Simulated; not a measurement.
# La3Ga3Rh3, PBE: a self-consistent calculation at fixed positions

Program: an electronic-structure code (development build), plane waves with its own PAW datasets. The cell is a slab in vacuum. It was generated, and needn't be a real material.

## Input

Lengths are in Å, energies in eV and positions fractional. Keys for the starting density, mixing and convergence are left out.

```yaml
crystal:
  lattice:
    - [7.347011, 0.0, 0.0]
    - [-3.745205, -7.438739, 0.0]
    - [0.0, 0.0, 19.63294662]
  atoms:
    - { symbol: La, position: [0.002651, 0.611916, 0.43294571] }
    - { symbol: La, position: [0.460565, 0.489531, 0.45537037] }
    - { symbol: La, position: [0.693897, 0.180496, 0.52476954] }
    - { symbol: Ga, position: [0.146521, 0.466487, 0.56705429] }
    - { symbol: Ga, position: [0.787759, 0.850136, 0.49175137] }
    - { symbol: Ga, position: [0.279471, 0.056461, 0.44460182] }
    - { symbol: Rh, position: [0.108694, 0.176421, 0.52511073] }
    - { symbol: Rh, position: [0.816665, 0.555557, 0.55538753] }
    - { symbol: Rh, position: [0.396381, 0.784009, 0.49603076] }
kpoints:
  mp_grid: { grid: [3, 3, 1], shift: [0.0, 0.0, 0.0] }
magnetization:
  spin_polarized: false
scf:
  occupations: { method: fermi_dirac, width: 0.0127 }
  lower_state_search: "off"
hamiltonian:
  pseudopotentials: { kind: paw }
  xc: pbe
efield:
  axis: 3
  dipole_correction: true
basis:
  ecutwfc: 420
```

## Result

- Free energy: -49306.5179 eV per cell, -5478.5020 eV per atom (its zero depends on the PAW datasets)
- Energy extrapolated to zero smearing: -49306.5158 eV per cell
- Valence electrons: 123
- k-points at the start of the run: 5
- Spin: not polarised

Electrons near each atom are the smooth valence density's integral over a sphere (radii in Å: La 1.40, Ga 1.40, Rh 1.40). The spheres may overlap, only waves up to 11 Å⁻¹ are summed, and the values aren't ionic charges.

| Atom | Electrons |
|---|---|
| La 1 | 8.33 |
| La 2 | 8.30 |
| La 3 | 8.23 |
| Ga 4 | 11.91 |
| Ga 5 | 11.89 |
| Ga 6 | 11.86 |
| Rh 7 | 16.16 |
| Rh 8 | 16.11 |
| Rh 9 | 16.14 |

Long-wave Fourier components of the smooth valence density, as its integral over the cell times exp(-iG·r), in electrons:

| h k l | d, Å | Re | Im |
|---|---|---|---|
| 0 0 1 | 19.633 | -117 | 2.57 |
| 0 0 2 | 9.816 | 98.7 | -5.16 |
| 0 1 0 | 7.439 | -9.68 | 6.92 |
| 0 1 1 | 6.956 | 11.7 | -14.3 |
| 0 1 -1 | 6.956 | 3.32 | 0.70 |
| 1 -1 0 | 6.613 | 2.58 | 1.43 |
| 1 0 0 | 6.562 | 11.0 | -8.85 |
| 0 0 3 | 6.544 | -74.3 | 7.48 |
| 1 -1 1 | 6.267 | -8.61 | -4.45 |
| 1 -1 -1 | 6.267 | 2.30 | -0.42 |
| 1 0 1 | 6.224 | -14.3 | 14.3 |
| 1 0 -1 | 6.224 | -4.90 | 1.80 |
| 0 1 2 | 5.929 | -9.27 | 20.3 |
| 0 1 -2 | 5.929 | 6.00 | -7.10 |

This state isn't known to be the ground state.
